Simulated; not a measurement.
# B6Th, RPBE: a self-consistent calculation at fixed positions

Program: an electronic-structure code (development build), plane waves with its own PAW datasets. The cell is a known structure type with other elements put in, at an estimated volume, with no exact symmetry. It was generated, and needn't be a real material.

## Input

Lengths are in Å, energies in eV and positions fractional. Keys for the starting density, mixing and convergence are left out.

```yaml
crystal:
  lattice:
    - [4.07292774, -0.01929289, 0.00153766]
    - [-0.01929289, 4.07332957, 0.01475262]
    - [0.00153766, 0.01475262, 4.06169165]
  atoms:
    - { symbol: B, position: [0.220106, 0.498824, 0.473452] }
    - { symbol: B, position: [0.48756, 0.218728, 0.46168] }
    - { symbol: B, position: [0.804917, 0.48966, 0.467799] }
    - { symbol: B, position: [0.488579, 0.849988, 0.524703] }
    - { symbol: B, position: [0.503349, 0.520722, 0.200511] }
    - { symbol: B, position: [0.519481, 0.516593, 0.829472] }
    - { symbol: Th, position: [0.020133, 0.002514, 0.002062] }
kpoints:
  mp_grid: { grid: [5, 5, 5], shift: [0.0, 0.0, 0.0] }
magnetization:
  spin_polarized: false
scf:
  occupations: { method: cold, width: 0.1748 }
  lower_state_search: "off"
hamiltonian:
  pseudopotentials: { kind: paw }
  xc: rpbe
basis:
  ecutwfc: 420
```

## Result

- Free energy: -14195.5903 eV per cell, -2027.9415 eV per atom (its zero depends on the PAW datasets)
- Energy extrapolated to zero smearing: -14195.5897 eV per cell
- Valence electrons: 30
- k-points at the start of the run: 63
- Spin: not polarised

Electrons near each atom are the smooth valence density's integral over a sphere (radii in Å: B 1.15, Th 1.40). The spheres may overlap, only waves up to 11 Å⁻¹ are summed, and the values aren't ionic charges.

| Atom | Electrons |
|---|---|
| B 1 | 3.80 |
| B 2 | 4.03 |
| B 3 | 3.55 |
| B 4 | 3.50 |
| B 5 | 4.11 |
| B 6 | 3.48 |
| Th 7 | 8.59 |

Long-wave Fourier components of the smooth valence density, as its integral over the cell times exp(-iG·r), in electrons:

| h k l | d, Å | Re | Im |
|---|---|---|---|
| 0 1 0 | 4.073 | -0.20 | -0.13 |
| 1 0 0 | 4.073 | -0.78 | -0.92 |
| 0 0 1 | 4.062 | -0.07 | -1.19 |
| 1 -1 0 | 2.894 | 4.37 | -0.54 |
| 0 1 1 | 2.886 | 3.53 | 1.13 |
| 1 0 1 | 2.877 | 4.19 | 0.03 |
| 1 0 -1 | 2.875 | 4.39 | -0.15 |
| 1 1 0 | 2.866 | 4.30 | -0.77 |
| 0 1 -1 | 2.866 | 4.41 | -0.22 |
| 1 -1 -1 | 2.362 | 4.35 | 0.09 |
| 1 -1 1 | 2.352 | 3.77 | -0.15 |
| 1 1 1 | 2.348 | 4.31 | -0.74 |
| 1 1 -1 | 2.336 | 3.49 | -0.52 |
| 0 2 0 | 2.037 | 2.83 | 0.11 |

This state isn't known to be the ground state.
